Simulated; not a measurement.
# NiO3La, PBEsol +U: a self-consistent calculation at fixed positions

Program: an electronic-structure code (development build), plane waves with its own PAW datasets. The cell is a known structure type with other elements put in, at an estimated volume. It was generated, and needn't be a real material.

## Input

Lengths are in Å, energies in eV and positions fractional. Keys for the starting density, mixing and convergence are left out.

```yaml
crystal:
  lattice:
    - [3.917752, 0.0, 0.0]
    - [0.0, 3.917752, 0.0]
    - [0.0, 0.0, 3.917752]
  atoms:
    - { symbol: Ni, position: [0.0, 0.0, 0.0], spin: 3.0 }
    - { symbol: O, position: [0.5, 0.0, 0.0] }
    - { symbol: O, position: [0.0, 0.5, 0.0] }
    - { symbol: O, position: [0.0, 0.0, 0.5] }
    - { symbol: La, position: [0.5, 0.5, 0.5] }
kpoints:
  mp_grid: { grid: [5, 5, 5], shift: [0.0, 0.0, 0.0] }
magnetization:
  spin_polarized: true
scf:
  occupations: { method: gaussian, width: 0.0342 }
hamiltonian:
  pseudopotentials: { kind: paw }
  xc: pbesol
  hubbard:
    projectors: all-electron-ortho-atomic
    sites: [{ species: Ni, l: d, u_eff: 6.28 }]
basis:
  ecutwfc: 420
```

## Result

- Free energy: -13649.5088 eV per cell, -2729.9018 eV per atom (its zero depends on the PAW datasets)
- Energy extrapolated to zero smearing: -13649.5083 eV per cell
- Valence electrons: 47
- k-points at the start of the run: 10
- Spin: collinear
- Total spin moment of the cell: about 1.0 μB

Electrons near each atom are the smooth valence density's integral over a sphere (radii in Å: Ni 1.38, O 0.95, La 1.40). The spheres may overlap, only waves up to 11 Å⁻¹ are summed, and the values aren't ionic charges. The spin moments are the program's own, from other spheres that don't overlap.

| Atom | Electrons | Spin moment, μB |
|---|---|---|
| Ni 1 | 18.34 | 1.35 |
| O 2 | 5.62 | -0.14 |
| O 3 | 5.62 | -0.14 |
| O 4 | 5.62 | -0.14 |
| La 5 | 8.04 | 0.01 |

Eigenvalues of the Hubbard occupation matrices (spin up; spin down):

- Ni 1 3d: 0.90 0.90 1.00 1.00 1.00; 0.21 0.21 0.99 0.99 0.99

Long-wave Fourier components of the smooth valence density, as its integral over the cell times exp(-iG·r), in electrons:

| h k l | d, Å | Re | Im |
|---|---|---|---|
| 0 0 1 | 3.918 | 14.2 | 0.00 |
| 0 1 0 | 3.918 | 14.2 | 0.00 |
| 1 0 0 | 3.918 | 14.2 | 0.00 |
| 0 1 1 | 2.770 | 12.1 | 0.00 |
| 0 1 -1 | 2.770 | 12.1 | 0.00 |
| 1 0 1 | 2.770 | 12.1 | 0.00 |
| 1 0 -1 | 2.770 | 12.1 | 0.00 |
| 1 1 0 | 2.770 | 12.1 | 0.00 |
| 1 -1 0 | 2.770 | 12.1 | 0.00 |
| 1 1 1 | 2.262 | -1.21 | 0.00 |
| 1 1 -1 | 2.262 | -1.21 | 0.00 |
| 1 -1 1 | 2.262 | -1.21 | 0.00 |
| 1 -1 -1 | 2.262 | -1.21 | 0.00 |
| 0 0 2 | 1.959 | 20.2 | 0.00 |

This state isn't known to be the ground state.
